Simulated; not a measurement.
# Sb2Te4Sn, HSE06: a self-consistent calculation at fixed positions

Program: an electronic-structure code (development build), plane waves with its own PAW datasets. The cell matches entry 1541874 of the Crystallography Open Database, at 1.008 times its volume per atom.

## Input

Lengths are in Å, energies in eV and positions fractional. Keys for the starting density, mixing and convergence are left out.

```yaml
crystal:
  lattice:
    - [4.320993, 0.0, 0.0]
    - [-2.160497, 3.742091, 0.0]
    - [-2.160497, 1.247364, 13.935454]
  atoms:
    - { symbol: Sb, position: [0.432, 0.568, 0.296] }
    - { symbol: Sb, position: [0.568, 0.432, 0.704] }
    - { symbol: Te, position: [0.146, 0.854, 0.438] }
    - { symbol: Te, position: [0.854, 0.146, 0.562] }
    - { symbol: Sn, position: [0.0, 0.0, 0.0] }
    - { symbol: Te, position: [0.284, 0.716, 0.852] }
    - { symbol: Te, position: [0.716, 0.284, 0.148] }
kpoints:
  mp_grid: { grid: [3, 3, 1], shift: [0, 0, 0] }
magnetization:
  spin_polarized: false
scf:
  occupations: { method: fermi_dirac, width: 0.036 }
hamiltonian:
  pseudopotentials: { kind: paw }
  xc: hse06
basis:
  ecutwfc: 420
```

## Result

The hybrid ran on the mesh above. Its free energy and density were then corrected to a 5×5×2 mesh, by adding the change that a PBE run showed between the two meshes.

- Free energy: -46943.0940 eV per cell, -6706.1563 eV per atom (its zero depends on the PAW datasets)
- Valence electrons: 108
- k-points at the start of the run: 4
- Spin: not polarised

Electrons near each atom are the smooth valence density's integral over a sphere (radii in Å: Sb 1.40, Te 1.40, Sn 1.40). The spheres may overlap, only waves up to 11 Å⁻¹ are summed, and the values aren't ionic charges.

| Atom | Electrons |
|---|---|
| Sb 1 | 12.81 |
| Sb 2 | 12.81 |
| Te 3 | 14.03 |
| Te 4 | 14.03 |
| Sn 5 | 11.97 |
| Te 6 | 14.03 |
| Te 7 | 14.03 |

Long-wave Fourier components of the smooth valence density, as its integral over the cell times exp(-iG·r), in electrons:

| h k l | d, Å | Re | Im |
|---|---|---|---|
| 0 0 1 | 13.935 | -4.87 | 0.00 |
| 0 0 2 | 6.968 | 2.20 | 0.00 |
| 0 0 3 | 4.645 | -4.82 | 0.00 |
| 1 0 0 | 3.727 | -0.51 | 0.00 |
| 1 -1 -1 | 3.727 | -0.51 | 0.00 |
| 0 1 0 | 3.727 | -0.51 | 0.00 |
| 1 0 -1 | 3.683 | -2.83 | 0.00 |
| 0 1 1 | 3.683 | -2.83 | 0.00 |
| 1 -1 0 | 3.683 | -2.83 | 0.00 |
| 1 0 1 | 3.523 | 2.04 | 0.00 |
| 0 1 -1 | 3.523 | 2.04 | 0.00 |
| 1 -1 -2 | 3.523 | 2.04 | 0.00 |
| 0 0 4 | 3.484 | -0.64 | 0.00 |
| 1 0 -2 | 3.416 | -1.55 | 0.00 |

This state isn't known to be the ground state.
